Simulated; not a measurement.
# Ba2MnTaO6, a composed functional: a self-consistent calculation at fixed positions

Program: an electronic-structure code (development build), plane waves with its own PAW datasets. The cell is a known structure type with other elements put in, at an estimated volume. It was generated, and needn't be a real material.

## Input

Lengths are in Å, energies in eV and positions fractional. Keys for the starting density, mixing and convergence are left out.

```yaml
crystal:
  lattice:
    - [0.0, 4.138432, 4.138432]
    - [4.138432, 0.0, 4.138432]
    - [4.138432, 4.138432, 0.0]
  atoms:
    - { symbol: Ba, position: [0.25, 0.25, 0.25] }
    - { symbol: Ba, position: [0.75, 0.75, 0.75] }
    - { symbol: Mn, position: [0.5, 0.5, 0.5] }
    - { symbol: Ta, position: [0.0, 0.0, 0.0] }
    - { symbol: O, position: [0.763, 0.237, 0.237] }
    - { symbol: O, position: [0.237, 0.763, 0.237] }
    - { symbol: O, position: [0.237, 0.763, 0.763] }
    - { symbol: O, position: [0.763, 0.237, 0.763] }
    - { symbol: O, position: [0.237, 0.237, 0.763] }
    - { symbol: O, position: [0.763, 0.763, 0.237] }
kpoints:
  mp_grid: { grid: [4, 4, 4], shift: [0.0, 0.0, 0.0] }
magnetization:
  spin_polarized: false
scf:
  occupations: { method: fermi_dirac }
  lower_state_search: "off"
hamiltonian:
  pseudopotentials: { kind: paw }
  xc: { exchange: r2scan, correlation: pbe }
basis:
  ecutwfc: 500
```

## Result

- Free energy: -29196.6472 eV per cell, -2919.6647 eV per atom (its zero depends on the PAW datasets)
- Energy extrapolated to zero smearing: -29196.5034 eV per cell
- Valence electrons: 84
- k-points at the start of the run: 8
- Spin: not polarised

Electrons near each atom are the smooth valence density's integral over a sphere (radii in Å: Ba 1.40, Mn 1.40, Ta 1.40, O 0.95). The spheres may overlap, only waves up to 11 Å⁻¹ are summed, and the values aren't ionic charges.

| Atom | Electrons |
|---|---|
| Ba 1 | 7.36 |
| Ba 2 | 7.36 |
| Mn 3 | 14.11 |
| Ta 4 | 12.10 |
| O 5 | 5.74 |
| O 6 | 5.74 |
| O 7 | 5.74 |
| O 8 | 5.74 |
| O 9 | 5.74 |
| O 10 | 5.74 |

Long-wave Fourier components of the smooth valence density, as its integral over the cell times exp(-iG·r), in electrons:

| h k l | d, Å | Re | Im |
|---|---|---|---|
| 0 0 1 | 4.779 | -0.48 | 0.00 |
| 0 1 0 | 4.779 | -0.48 | 0.00 |
| 1 0 0 | 4.779 | -0.48 | 0.00 |
| 1 1 1 | 4.779 | -0.48 | 0.00 |
| 0 1 1 | 4.138 | 20.3 | 0.00 |
| 1 0 1 | 4.138 | 20.3 | 0.00 |
| 1 1 0 | 4.138 | 20.3 | 0.00 |
| 0 1 -1 | 2.926 | 14.1 | 0.00 |
| 1 0 -1 | 2.926 | 14.1 | 0.00 |
| 1 1 2 | 2.926 | 14.1 | 0.00 |
| 1 2 1 | 2.926 | 14.1 | 0.00 |
| 1 -1 0 | 2.926 | 14.1 | 0.00 |
| 2 1 1 | 2.926 | 14.1 | 0.00 |
| 0 1 2 | 2.496 | -4.63 | 0.00 |

This state isn't known to be the ground state.
